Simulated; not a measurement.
# Pd4Sb4Te4, a composed functional: a self-consistent calculation at fixed positions

Program: an electronic-structure code (development build), plane waves with its own PAW datasets. The cell is a slab in vacuum. It was generated, and needn't be a real material.

## Input

Lengths are in Å, energies in eV and positions fractional. Keys for the starting density, mixing and convergence are left out.

```yaml
crystal:
  lattice:
    - [6.557179, 0.0, 0.0]
    - [-0.019404, 6.583615, 0.0]
    - [0.0, 0.0, 15.85546]
  atoms:
    - { symbol: Pd, position: [0.962817, 0.02497, 0.182074] }
    - { symbol: Pd, position: [0.481151, 0.556484, 0.185071] }
    - { symbol: Pd, position: [0.999256, 0.489044, 0.388809] }
    - { symbol: Pd, position: [0.533306, 0.960523, 0.400351] }
    - { symbol: Sb, position: [0.682775, 0.680477, 0.034102] }
    - { symbol: Sb, position: [0.120311, 0.855744, 0.344872] }
    - { symbol: Sb, position: [0.315918, 0.152101, 0.104633] }
    - { symbol: Sb, position: [0.892677, 0.412623, 0.247116] }
    - { symbol: Te, position: [0.338236, 0.357544, 0.347599] }
    - { symbol: Te, position: [0.804676, 0.155267, 0.047374] }
    - { symbol: Te, position: [0.60984, 0.871976, 0.246269] }
    - { symbol: Te, position: [0.125427, 0.625401, 0.131647] }
kpoints:
  mp_grid: { grid: [3, 3, 1], shift: [0.5, 0.0, 0.0] }
magnetization:
  spin_polarized: false
scf:
  occupations: { method: fermi_dirac, width: 0.0151 }
  lower_state_search: "off"
hamiltonian:
  pseudopotentials: { kind: paw }
  xc: { exchange: { rpbe: 0.43, pbe: 0.57 }, correlation: lyp }
basis:
  ecutwfc: 420
```

## Result

- Free energy: -81746.8172 eV per cell, -6812.2348 eV per atom (its zero depends on the PAW datasets)
- Energy extrapolated to zero smearing: -81746.8143 eV per cell
- Valence electrons: 196
- k-points at the start of the run: 5
- Spin: not polarised

Electrons near each atom are the smooth valence density's integral over a sphere (radii in Å: Pd 1.40, Sb 1.40, Te 1.40). The spheres may overlap, only waves up to 11 Å⁻¹ are summed, and the values aren't ionic charges.

| Atom | Electrons |
|---|---|
| Pd 1 | 17.37 |
| Pd 2 | 17.41 |
| Pd 3 | 17.42 |
| Pd 4 | 17.09 |
| Sb 5 | 12.86 |
| Sb 6 | 12.94 |
| Sb 7 | 12.90 |
| Sb 8 | 13.16 |
| Te 9 | 14.07 |
| Te 10 | 14.05 |
| Te 11 | 14.19 |
| Te 12 | 14.13 |

Long-wave Fourier components of the smooth valence density, as the integral over the cell of the density times exp(-iG·r), in electrons:

| h k l | d, Å | Re | Im |
|---|---|---|---|
| 0 0 1 | 15.855 | 21.3 | -137 |
| 0 0 2 | 7.928 | -25.9 | -8.68 |
| 0 1 0 | 6.584 | -1.71 | 8.05 |
| 1 0 0 | 6.557 | 5.52 | 4.63 |
| 0 1 1 | 6.080 | 9.27 | 2.06 |
| 0 1 -1 | 6.080 | -4.93 | -5.78 |
| 1 0 1 | 6.059 | -3.27 | 11.9 |
| 1 0 -1 | 6.059 | 5.80 | 24.1 |
| 0 0 3 | 5.285 | 9.04 | -36.1 |
| 0 1 2 | 5.065 | 5.60 | -8.58 |
| 0 1 -2 | 5.065 | 8.56 | -4.15 |
| 1 0 2 | 5.053 | 3.88 | 6.71 |
| 1 0 -2 | 5.053 | -13.2 | 11.1 |
| 1 -1 0 | 4.653 | -4.38 | 20.7 |

This state isn't known to be the ground state.
